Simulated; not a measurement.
# Sr8Zn8As11, PBE: a self-consistent calculation at fixed positions

Program: an electronic-structure code (development build), plane waves with its own PAW datasets. The cell is a crystal's, with a point defect. It was generated, and needn't be a real material.

## Input

Lengths are in Å, energies in eV and positions fractional. Keys for the starting density, mixing and convergence are left out.

```yaml
crystal:
  lattice:
    - [-0.012077, 8.477902, 0.003515]
    - [8.048372, -2.130924, -0.023022]
    - [-0.99628, -2.121978, -9.60028]
  atoms:
    - { symbol: Sr, position: [0.81653, 0.891632, 0.321441] }
    - { symbol: Sr, position: [0.298975, 0.870598, 0.352577] }
    - { symbol: Sr, position: [0.710942, 0.140802, 0.666883] }
    - { symbol: Sr, position: [0.223945, 0.109171, 0.688786] }
    - { symbol: Sr, position: [0.173275, 0.738066, 0.942407] }
    - { symbol: Sr, position: [0.669885, 0.719529, 0.98089] }
    - { symbol: Sr, position: [0.34658, 0.243463, 0.081116] }
    - { symbol: Sr, position: [0.836204, 0.274459, 0.050408] }
    - { symbol: Zn, position: [0.860987, 0.731288, 0.678783] }
    - { symbol: Zn, position: [0.388153, 0.810925, 0.694647] }
    - { symbol: Zn, position: [0.642485, 0.240453, 0.309319] }
    - { symbol: Zn, position: [0.165117, 0.283052, 0.332944] }
    - { symbol: Zn, position: [0.02386, 0.493573, 0.660438] }
    - { symbol: Zn, position: [0.556315, 0.468305, 0.641656] }
    - { symbol: Zn, position: [0.499052, 0.563522, 0.376553] }
    - { symbol: Zn, position: [0.9746, 0.49901, 0.35368] }
    - { symbol: As, position: [0.967102, 0.019514, 0.872866] }
    - { symbol: As, position: [0.450869, 0.998296, 0.870358] }
    - { symbol: As, position: [0.505814, 0.967978, 0.127374] }
    - { symbol: As, position: [0.017776, 0.01308, 0.126222] }
    - { symbol: As, position: [0.693754, 0.527588, 0.202674] }
    - { symbol: As, position: [0.172211, 0.502876, 0.23065] }
    - { symbol: As, position: [0.793413, 0.496879, 0.814757] }
    - { symbol: As, position: [0.316053, 0.48315, 0.790397] }
    - { symbol: As, position: [0.944926, 0.26561, 0.474851] }
    - { symbol: As, position: [0.600556, 0.778151, 0.522889] }
    - { symbol: As, position: [0.050392, 0.736288, 0.51189] }
kpoints:
  mp_grid: { grid: [3, 3, 2], shift: [0.0, 0.0, 0.5] }
magnetization:
  spin_polarized: false
scf:
  occupations: { method: cold, width: 0.0132 }
  lower_state_search: "off"
hamiltonian:
  pseudopotentials: { kind: paw }
  xc: pbe
basis:
  ecutwfc: 420
```

## Result

- Free energy: -108337.5162 eV per cell, -4012.5006 eV per atom (its zero depends on the PAW datasets)
- Energy extrapolated to zero smearing: -108337.5158 eV per cell
- Valence electrons: 341
- k-points at the start of the run: 9
- Spin: not polarised

Electrons near each atom are the smooth valence density's integral over a sphere (radii in Å: Sr 1.40, Zn 1.40, As 1.40). The spheres may overlap, only waves up to 11 Å⁻¹ are summed, and the values aren't ionic charges.

| Atom | Electrons |
|---|---|
| Sr 1 | 8.14 |
| Sr 2 | 8.08 |
| Sr 3 | 8.07 |
| Sr 4 | 8.14 |
| Sr 5 | 8.07 |
| Sr 6 | 8.11 |
| Sr 7 | 8.09 |
| Sr 8 | 8.09 |
| Zn 9 | 11.34 |
| Zn 10 | 11.38 |
| Zn 11 | 11.14 |
| Zn 12 | 11.49 |
| Zn 13 | 11.34 |
| Zn 14 | 11.21 |
| Zn 15 | 11.44 |
| Zn 16 | 11.76 |
| As 17 | 14.10 |
| As 18 | 14.41 |
| As 19 | 14.16 |
| As 20 | 14.16 |
| As 21 | 14.21 |
| As 22 | 14.46 |
| As 23 | 14.29 |
| As 24 | 14.02 |
| As 25 | 14.27 |
| As 26 | 14.37 |
| As 27 | 14.27 |

Long-wave Fourier components of the smooth valence density, as its integral over the cell times exp(-iG·r), in electrons:

| h k l | d, Å | Re | Im |
|---|---|---|---|
| 0 0 1 | 9.602 | -18.1 | 0.03 |
| 0 1 0 | 8.004 | -21.4 | 15.4 |
| 1 0 0 | 7.966 | 12.7 | 11.8 |
| 1 0 -1 | 6.984 | -14.4 | -0.52 |
| 1 -1 0 | 6.620 | -9.14 | 7.11 |
| 0 1 -1 | 6.478 | 59.1 | -17.0 |
| 0 1 1 | 5.864 | 12.5 | -9.49 |
| 1 -1 -1 | 5.755 | -5.63 | -12.5 |
| 1 0 1 | 5.530 | -12.0 | -11.4 |
| 1 -1 1 | 5.189 | 19.3 | -14.3 |
| 1 1 0 | 5.006 | -11.4 | -25.6 |
| 1 1 -1 | 4.878 | 2.87 | -0.98 |
| 0 0 2 | 4.801 | -37.2 | 3.30 |
| 1 0 -2 | 4.615 | 1.94 | 1.66 |

This state isn't known to be the ground state.
